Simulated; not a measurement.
# Li4C2O6, a composed functional: a self-consistent calculation at fixed positions

Program: an electronic-structure code (development build), plane waves with its own PAW datasets. The cell matches entry 9008283 of the Crystallography Open Database, at 1.016 times its volume per atom.

## Input

Lengths are in Å, energies in eV and positions fractional. Keys for the starting density, mixing and convergence are left out.

```yaml
crystal:
  lattice:
    - [4.201967, 2.499525, 0.0]
    - [4.201967, -2.499525, 0.0]
    - [2.616396, 0.0, -5.654623]
  atoms:
    - { symbol: Li, position: [0.6449, 0.7481, 0.1656] }
    - { symbol: Li, position: [0.2519, 0.3551, 0.3344] }
    - { symbol: Li, position: [0.3551, 0.2519, 0.8344] }
    - { symbol: Li, position: [0.7481, 0.6449, 0.6656] }
    - { symbol: C, position: [0.0657, 0.9343, 0.75] }
    - { symbol: C, position: [0.9343, 0.0657, 0.25] }
    - { symbol: O, position: [0.3213, 0.6787, 0.75] }
    - { symbol: O, position: [0.6787, 0.3213, 0.25] }
    - { symbol: O, position: [0.0824, 0.2094, 0.6873] }
    - { symbol: O, position: [0.7906, 0.9176, 0.8127] }
    - { symbol: O, position: [0.9176, 0.7906, 0.3127] }
    - { symbol: O, position: [0.2094, 0.0824, 0.1873] }
kpoints:
  mp_grid: { grid: [4, 4, 3], shift: [0.0, 0.0, 0.5] }
magnetization:
  spin_polarized: false
scf:
  occupations: { method: fermi_dirac }
  lower_state_search: "off"
hamiltonian:
  pseudopotentials: { kind: paw }
  xc: { exchange: pbe, correlation: lda }
basis:
  ecutwfc: 420
```

## Result

- Free energy: -4802.0159 eV per cell, -400.1680 eV per atom (its zero depends on the PAW datasets)
- Energy extrapolated to zero smearing: -4802.0159 eV per cell
- Valence electrons: 56
- k-points at the start of the run: 17
- Spin: not polarised

Electrons near each atom are the smooth valence density's integral over a sphere (radii in Å: Li 1.40, C 1.06, O 0.95). The spheres may overlap, only waves up to 11 Å⁻¹ are summed, and the values aren't ionic charges.

| Atom | Electrons |
|---|---|
| Li 1 | 3.56 |
| Li 2 | 3.56 |
| Li 3 | 3.56 |
| Li 4 | 3.56 |
| C 5 | 5.95 |
| C 6 | 5.95 |
| O 7 | 6.02 |
| O 8 | 6.02 |
| O 9 | 6.01 |
| O 10 | 6.01 |
| O 11 | 6.01 |
| O 12 | 6.01 |

Long-wave Fourier components of the smooth valence density, as its integral over the cell times exp(-iG·r), in electrons:

| h k l | d, Å | Re | Im |
|---|---|---|---|
| 0 1 0 | 4.181 | 9.28 | 0.00 |
| 1 0 0 | 4.181 | 9.28 | 0.00 |
| 1 1 0 | 3.813 | 3.19 | 0.00 |
| 0 1 1 | 3.807 | -2.27 | 0.00 |
| 1 0 1 | 3.807 | 2.27 | 0.00 |
| 0 1 -1 | 3.044 | 8.45 | 0.00 |
| 1 0 -1 | 3.044 | -8.45 | 0.00 |
| 1 1 2 | 2.937 | -23.1 | 0.00 |
| 0 0 2 | 2.827 | -28.4 | 0.00 |
| 0 1 2 | 2.641 | -8.11 | 0.00 |
| 1 0 2 | 2.641 | -8.11 | 0.00 |
| 1 -1 0 | 2.499 | 13.6 | 0.00 |
| 1 2 1 | 2.443 | -14.6 | 0.00 |
| 2 1 1 | 2.443 | 14.6 | 0.00 |

This state isn't known to be the ground state.
